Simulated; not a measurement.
# Zn2SnCuSe4, r2SCAN with spin-orbit coupling: a self-consistent calculation at fixed positions

Program: an electronic-structure code (development build), plane waves with its own PAW datasets. The cell is a known structure type with other elements put in, then strained and with its atoms displaced. It was generated, and needn't be a real material.

## Input

Lengths are in Å, energies in eV and positions fractional. Keys for the starting density, mixing and convergence are left out.

```yaml
crystal:
  lattice:
    - [0.047655, 5.732352, -0.153845]
    - [5.643542, 0.047655, -0.172077]
    - [3.015463, 3.041871, -5.563501]
  atoms:
    - { symbol: Zn, position: [0.775905, 0.24643, 0.511175] }
    - { symbol: Zn, position: [0.247875, 0.735849, 0.50462] }
    - { symbol: Sn, position: [0.04042, 0.003123, 0.999145] }
    - { symbol: Cu, position: [0.478323, 0.490658, 0.978897], spin: 1, spin_axis: [0.42947, 0.43324, -0.79238] }
    - { symbol: Se, position: [0.639373, 0.63307, 0.251832] }
    - { symbol: Se, position: [0.371558, 0.890028, 0.743926] }
    - { symbol: Se, position: [0.085555, 0.110705, 0.247787] }
    - { symbol: Se, position: [0.87788, 0.36412, 0.760262] }
kpoints:
  mp_grid: { grid: [4, 4, 4], shift: [0.5, 0.5, 0.5] }
magnetization:
  noncollinear: true
  spin_orbit: true
scf:
  occupations: { method: fermi_dirac, width: 0.0468 }
hamiltonian:
  pseudopotentials: { kind: paw_fr }
  xc: r2scan
basis:
  ecutwfc: 500
```

## Result

- Free energy: -41204.6849 eV per cell, -5150.5856 eV per atom (its zero depends on the PAW datasets)
- Energy extrapolated to zero smearing: -41204.6726 eV per cell
- Valence electrons: 121
- k-points at the start of the run: 64
- Spin: spinor wavefunctions, with every site's spin moment under 0.01 μB

Electrons near each atom are the smooth valence density's integral over a sphere (radii in Å: Zn 1.40, Sn 1.40, Cu 1.40, Se 1.40). The spheres may overlap, only waves up to 11 Å⁻¹ are summed, and the values aren't ionic charges.

| Atom | Electrons |
|---|---|
| Zn 1 | 11.45 |
| Zn 2 | 11.37 |
| Sn 3 | 12.86 |
| Cu 4 | 18.50 |
| Se 5 | 15.21 |
| Se 6 | 15.41 |
| Se 7 | 15.50 |
| Se 8 | 15.30 |

Long-wave Fourier components of the smooth valence density, as its integral over the cell times exp(-iG·r), in electrons:

| h k l | d, Å | Re | Im |
|---|---|---|---|
| 0 0 1 | 5.387 | 8.02 | 3.35 |
| 1 0 1 | 5.173 | -2.72 | -8.90 |
| 0 1 1 | 5.124 | -2.32 | -4.43 |
| 1 0 0 | 4.946 | -1.11 | -2.06 |
| 0 1 0 | 4.872 | -3.88 | -1.45 |
| 1 1 1 | 4.045 | 6.88 | 0.82 |
| 1 -1 0 | 3.988 | 6.83 | 2.56 |
| 1 1 2 | 3.370 | 38.4 | 48.3 |
| 1 -1 -1 | 3.214 | 38.8 | 41.1 |
| 1 -1 1 | 3.197 | 41.4 | -46.9 |
| 1 0 2 | 3.119 | -8.07 | -9.54 |
| 0 1 2 | 3.116 | -8.23 | -6.63 |
| 1 1 0 | 3.114 | 41.5 | -43.7 |
| 1 0 -1 | 2.971 | -10.1 | 0.55 |

This state isn't known to be the ground state.
